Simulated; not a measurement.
# Zn4Sr2Sb3, r2SCAN: a self-consistent calculation at fixed positions

Program: an electronic-structure code (development build), plane waves with its own PAW datasets. The cell is a crystal's, with a point defect. It was generated, and needn't be a real material.

## Input

Lengths are in Å, energies in eV and positions fractional. Keys for the starting density, mixing and convergence are left out.

```yaml
crystal:
  lattice:
    - [6.883412, 4.037514, 0.010567]
    - [-2.32725, 4.094289, -0.093803]
    - [2.367561, 3.93184, 7.737565]
  atoms:
    - { symbol: Zn, position: [0.351636, 0.684281, 0.634128] }
    - { symbol: Zn, position: [0.861072, 0.19121, 0.619257] }
    - { symbol: Zn, position: [0.153421, 0.806253, 0.368336] }
    - { symbol: Zn, position: [0.643427, 0.31303, 0.37072] }
    - { symbol: Sr, position: [0.002071, 0.995208, 0.004297] }
    - { symbol: Sr, position: [0.501388, 0.512599, 0.990841] }
    - { symbol: Sb, position: [0.02908, 0.348559, 0.278087] }
    - { symbol: Sb, position: [0.526876, 0.871372, 0.267523] }
    - { symbol: Sb, position: [0.457359, 0.132569, 0.730376] }
kpoints:
  mp_grid: { grid: [3, 4, 3], shift: [0.0, 0.0, 0.0] }
magnetization:
  spin_polarized: false
scf:
  occupations: { method: gaussian, width: 0.244 }
  lower_state_search: "off"
hamiltonian:
  pseudopotentials: { kind: paw }
  xc: r2scan
basis:
  ecutwfc: 500
```

## Result

- Free energy: -39913.0522 eV per cell, -4434.7836 eV per atom (its zero depends on the PAW datasets)
- Energy extrapolated to zero smearing: -39913.0106 eV per cell
- Valence electrons: 113
- k-points at the start of the run: 19
- Spin: not polarised

Electrons near each atom are the smooth valence density's integral over a sphere (radii in Å: Zn 1.40, Sr 1.40, Sb 1.40). The spheres may overlap, only waves up to 11 Å⁻¹ are summed, and the values aren't ionic charges.

| Atom | Electrons |
|---|---|
| Zn 1 | 10.98 |
| Zn 2 | 10.96 |
| Zn 3 | 10.98 |
| Zn 4 | 11.04 |
| Sr 5 | 7.95 |
| Sr 6 | 7.95 |
| Sb 7 | 13.20 |
| Sb 8 | 13.18 |
| Sb 9 | 13.19 |

Long-wave Fourier components of the smooth valence density, as its integral over the cell times exp(-iG·r), in electrons:

| h k l | d, Å | Re | Im |
|---|---|---|---|
| 0 0 1 | 7.774 | -19.7 | -13.6 |
| 1 0 1 | 7.108 | 4.17 | -12.7 |
| 1 0 0 | 7.090 | -13.1 | -4.64 |
| 0 1 0 | 4.556 | 8.46 | -9.06 |
| 0 1 1 | 4.454 | 7.04 | 8.82 |
| 1 0 2 | 4.353 | 11.6 | 6.53 |
| 1 0 -1 | 4.340 | -3.11 | 11.3 |
| 1 1 1 | 4.078 | -22.6 | 8.44 |
| 1 -1 0 | 4.029 | -23.3 | 9.97 |
| 2 0 1 | 3.990 | -24.9 | -10.3 |
| 0 0 2 | 3.887 | -21.2 | 3.66 |
| 1 1 0 | 3.662 | 22.4 | -8.40 |
| 1 -1 1 | 3.632 | 29.7 | 4.41 |
| 1 1 2 | 3.562 | 27.6 | 4.89 |

This state isn't known to be the ground state.
